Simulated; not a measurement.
# Ge4Rh4Lu4, PBE: a self-consistent calculation at fixed positions

Program: an electronic-structure code (development build), plane waves with its own PAW datasets. The cell is strained, with displaced atoms. It was generated, and needn't be a real material.

## Input

Lengths are in Å, energies in eV and positions fractional. Keys for the starting density, mixing and convergence are left out.

```yaml
crystal:
  lattice:
    - [6.961842, -0.024877, -0.199576]
    - [-0.01557, 4.1177, 0.061738]
    - [-0.222005, 0.109726, 7.273051]
  atoms:
    - { symbol: Ge, position: [0.779314, 0.254479, 0.6117] }
    - { symbol: Ge, position: [0.716964, 0.747499, 0.098588] }
    - { symbol: Ge, position: [0.289785, 0.24125, 0.892663] }
    - { symbol: Ge, position: [0.214656, 0.776614, 0.388284] }
    - { symbol: Rh, position: [0.152982, 0.24331, 0.563284] }
    - { symbol: Rh, position: [0.350856, 0.7455, 0.053392] }
    - { symbol: Rh, position: [0.656238, 0.216741, 0.93807] }
    - { symbol: Rh, position: [0.850864, 0.737243, 0.445195] }
    - { symbol: Lu, position: [0.506939, 0.230133, 0.291973] }
    - { symbol: Lu, position: [0.991146, 0.748425, 0.805305] }
    - { symbol: Lu, position: [0.009137, 0.248987, 0.194264] }
    - { symbol: Lu, position: [0.494562, 0.749989, 0.701984] }
kpoints:
  mp_grid: { grid: [3, 5, 3], shift: [0.5, 0.5, 0.0] }
magnetization:
  spin_polarized: false
scf:
  occupations: { method: fermi_dirac }
  lower_state_search: "off"
hamiltonian:
  pseudopotentials: { kind: paw }
  xc: pbe
basis:
  ecutwfc: 420
```

## Result

- Free energy: -101731.4143 eV per cell, -8477.6179 eV per atom (its zero depends on the PAW datasets)
- Energy extrapolated to zero smearing: -101731.3121 eV per cell
- Valence electrons: 224
- k-points at the start of the run: 23
- Spin: not polarised

Electrons near each atom are the smooth valence density's integral over a sphere (radii in Å: Ge 1.40, Rh 1.40, Lu 1.40). The spheres may overlap, only waves up to 11 Å⁻¹ are summed, and the values aren't ionic charges.

| Atom | Electrons |
|---|---|
| Ge 1 | 13.37 |
| Ge 2 | 13.50 |
| Ge 3 | 13.48 |
| Ge 4 | 13.35 |
| Rh 5 | 16.49 |
| Rh 6 | 16.59 |
| Rh 7 | 16.66 |
| Rh 8 | 16.49 |
| Lu 9 | 22.99 |
| Lu 10 | 23.01 |
| Lu 11 | 22.99 |
| Lu 12 | 23.01 |

Long-wave Fourier components of the smooth valence density, as the integral over the cell of the density times exp(-iG·r), in electrons:

| h k l | d, Å | Re | Im |
|---|---|---|---|
| 0 0 1 | 7.261 | 3.87 | 1.91 |
| 1 0 0 | 6.952 | -0.41 | 0.58 |
| 1 0 -1 | 5.177 | -10.9 | 0.85 |
| 1 0 1 | 4.880 | -13.9 | 0.06 |
| 0 1 0 | 4.116 | 6.31 | 0.30 |
| 0 0 2 | 3.631 | -15.2 | -0.97 |
| 0 1 1 | 3.627 | -26.7 | -1.85 |
| 1 -1 0 | 3.551 | -2.96 | -1.76 |
| 0 1 -1 | 3.536 | 28.6 | 1.78 |
| 1 1 0 | 3.533 | -4.38 | -1.21 |
| 2 0 0 | 3.476 | 20.0 | 0.21 |
| 1 0 -2 | 3.299 | -9.29 | 0.70 |
| 1 -1 -1 | 3.263 | -1.42 | 2.75 |
| 2 0 -1 | 3.210 | 3.17 | 2.58 |

This state isn't known to be the ground state.
